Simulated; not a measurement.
# AgGd, HSE06: a self-consistent calculation at fixed positions

Program: an electronic-structure code (development build), plane waves with its own PAW datasets. The cell is a crystal's, with a point defect. It was generated, and needn't be a real material.

## Input

Lengths are in Å, energies in eV and positions fractional. Keys for the starting density, mixing and convergence are left out.

```yaml
crystal:
  lattice:
    - [3.734388, 0.043904, -0.006912]
    - [0.043904, 3.767642, -0.007111]
    - [-0.006912, -0.007111, 3.73403]
  atoms:
    - { symbol: Ag, position: [0.02666, 0.976018, 0.908928], spin: 0.0 }
    - { symbol: Gd, position: [0.402534, 0.51562, 0.435047], spin: 7.0 }
kpoints:
  mp_grid: { grid: [3, 3, 3], shift: [0, 0, 0] }
magnetization:
  spin_polarized: true
scf:
  occupations: { method: fermi_dirac }
hamiltonian:
  pseudopotentials: { kind: paw }
  xc: hse06
basis:
  ecutwfc: 420
```

## Result

The hybrid ran on the mesh above. Its free energy and density were then corrected to a 5×5×5 mesh, by adding the change that a PBE run showed between the two meshes.

- Free energy: -16928.9377 eV per cell, -8464.4689 eV per atom (its zero depends on the PAW datasets)
- Valence electrons: 37
- k-points at the start of the run: 14
- Spin: collinear
- Total spin moment of the cell: about 8.6 μB

Electrons near each atom are the smooth valence density's integral over a sphere (radii in Å: Ag 1.40, Gd 1.40). The spheres may overlap, only waves up to 11 Å⁻¹ are summed, and the values aren't ionic charges. The spin moments are the program's own, from other spheres that don't overlap.

| Atom | Electrons | Spin moment, μB |
|---|---|---|
| Ag 1 | 18.14 | 0.17 |
| Gd 2 | 15.64 | 7.47 |

Long-wave Fourier components of the smooth valence density, as its integral over the cell times exp(-iG·r), in electrons:

| h k l | d, Å | Re | Im |
|---|---|---|---|
| 0 1 0 | 3.767 | 2.21 | 3.41 |
| 0 0 1 | 3.734 | 1.01 | 3.03 |
| 1 0 0 | 3.734 | 4.33 | -9.47 |
| 1 1 0 | 2.683 | 19.7 | 4.38 |
| 0 1 -1 | 2.657 | 18.5 | -9.15 |
| 0 1 1 | 2.647 | 17.3 | 10.4 |
| 1 0 -1 | 2.645 | 17.4 | -5.83 |
| 1 0 1 | 2.635 | 15.2 | 12.3 |
| 1 -1 0 | 2.621 | 17.6 | 2.38 |
| 1 1 -1 | 2.184 | 0.34 | -5.95 |
| 1 1 1 | 2.174 | 3.40 | -1.00 |
| 1 -1 1 | 2.145 | 5.62 | -4.25 |
| 1 -1 -1 | 2.145 | -1.24 | -9.21 |
| 0 2 0 | 1.883 | 13.2 | 1.13 |

This state isn't known to be the ground state.
